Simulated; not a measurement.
# Li8Si4Ba4, a composed functional: a self-consistent calculation at fixed positions

Program: an electronic-structure code (development build), plane waves with its own PAW datasets. The cell is a slab in vacuum. It was generated, and needn't be a real material.

## Input

Lengths are in Å, energies in eV and positions fractional. Keys for the starting density, mixing and convergence are left out.

```yaml
crystal:
  lattice:
    - [9.089596, 0.0, 0.0]
    - [-0.083351, -4.699252, 0.0]
    - [0.0, 0.0, 26.37628261]
  atoms:
    - { symbol: Li, position: [0.546738, 0.011227, 0.42632561] }
    - { symbol: Li, position: [0.933852, 0.018563, 0.60724414] }
    - { symbol: Li, position: [0.775807, 0.972516, 0.32225921] }
    - { symbol: Li, position: [0.235482, 0.96398, 0.51846305] }
    - { symbol: Li, position: [0.402051, 0.439293, 0.39033506] }
    - { symbol: Li, position: [0.91567, 0.435065, 0.5644359] }
    - { symbol: Li, position: [0.173718, 0.532765, 0.47675821] }
    - { symbol: Li, position: [0.59226, 0.450893, 0.6561358] }
    - { symbol: Si, position: [0.569721, 0.983516, 0.32554952] }
    - { symbol: Si, position: [0.00982, 0.961167, 0.50931128] }
    - { symbol: Si, position: [0.404902, 0.552028, 0.4800342] }
    - { symbol: Si, position: [0.913993, 0.467513, 0.67774079] }
    - { symbol: Ba, position: [0.170063, 0.035357, 0.37647534] }
    - { symbol: Ba, position: [0.557243, 0.893683, 0.55834135] }
    - { symbol: Ba, position: [0.776658, 0.450567, 0.42848547] }
    - { symbol: Ba, position: [0.274753, 0.433325, 0.6202065] }
kpoints:
  mp_grid: { grid: [2, 4, 1], shift: [0.0, 0.0, 0.0] }
magnetization:
  spin_polarized: false
scf:
  occupations: { method: fermi_dirac }
  lower_state_search: "off"
hamiltonian:
  pseudopotentials: { kind: paw }
  xc: { exchange: { slater: 0.59, b88: 0.41 }, correlation: pbe }
efield:
  axis: 3
  dipole_correction: true
  amplitude: -0.198
basis:
  ecutwfc: 420
```

## Result

- Free energy: -27338.7774 eV per cell, -1708.6736 eV per atom (its zero depends on the PAW datasets)
- Energy extrapolated to zero smearing: -27338.5947 eV per cell
- Valence electrons: 80
- k-points at the start of the run: 6
- Spin: not polarised

Electrons near each atom are the smooth valence density's integral over a sphere (radii in Å: Li 1.40, Si 1.40, Ba 1.40). The spheres may overlap, only waves up to 11 Å⁻¹ are summed, and the values aren't ionic charges.

| Atom | Electrons |
|---|---|
| Li 1 | 2.67 |
| Li 2 | 2.58 |
| Li 3 | 2.98 |
| Li 4 | 3.04 |
| Li 5 | 2.72 |
| Li 6 | 2.57 |
| Li 7 | 3.00 |
| Li 8 | 2.42 |
| Si 9 | 2.95 |
| Si 10 | 3.02 |
| Si 11 | 3.14 |
| Si 12 | 2.70 |
| Ba 13 | 7.32 |
| Ba 14 | 7.40 |
| Ba 15 | 7.33 |
| Ba 16 | 7.34 |

Long-wave Fourier components of the smooth valence density, as the integral over the cell of the density times exp(-iG·r), in electrons:

| h k l | d, Å | Re | Im |
|---|---|---|---|
| 0 0 1 | 26.376 | -62.4 | -1.51 |
| 0 0 2 | 13.188 | 24.1 | 1.67 |
| 1 0 0 | 9.088 | -3.81 | -2.52 |
| 0 0 3 | 8.792 | 6.78 | -0.54 |
| 1 0 1 | 8.592 | 5.05 | 5.19 |
| 1 0 -1 | 8.592 | 1.46 | 1.35 |
| 1 0 2 | 7.483 | -4.21 | -3.73 |
| 1 0 -2 | 7.483 | 0.43 | -3.08 |
| 0 0 4 | 6.594 | -15.5 | -0.56 |
| 1 0 3 | 6.319 | 2.09 | -2.53 |
| 1 0 -3 | 6.319 | -1.30 | 3.29 |
| 1 0 4 | 5.337 | -0.48 | 6.87 |
| 1 0 -4 | 5.337 | 1.86 | 0.08 |
| 0 0 5 | 5.275 | 8.81 | 0.71 |

This state isn't known to be the ground state.
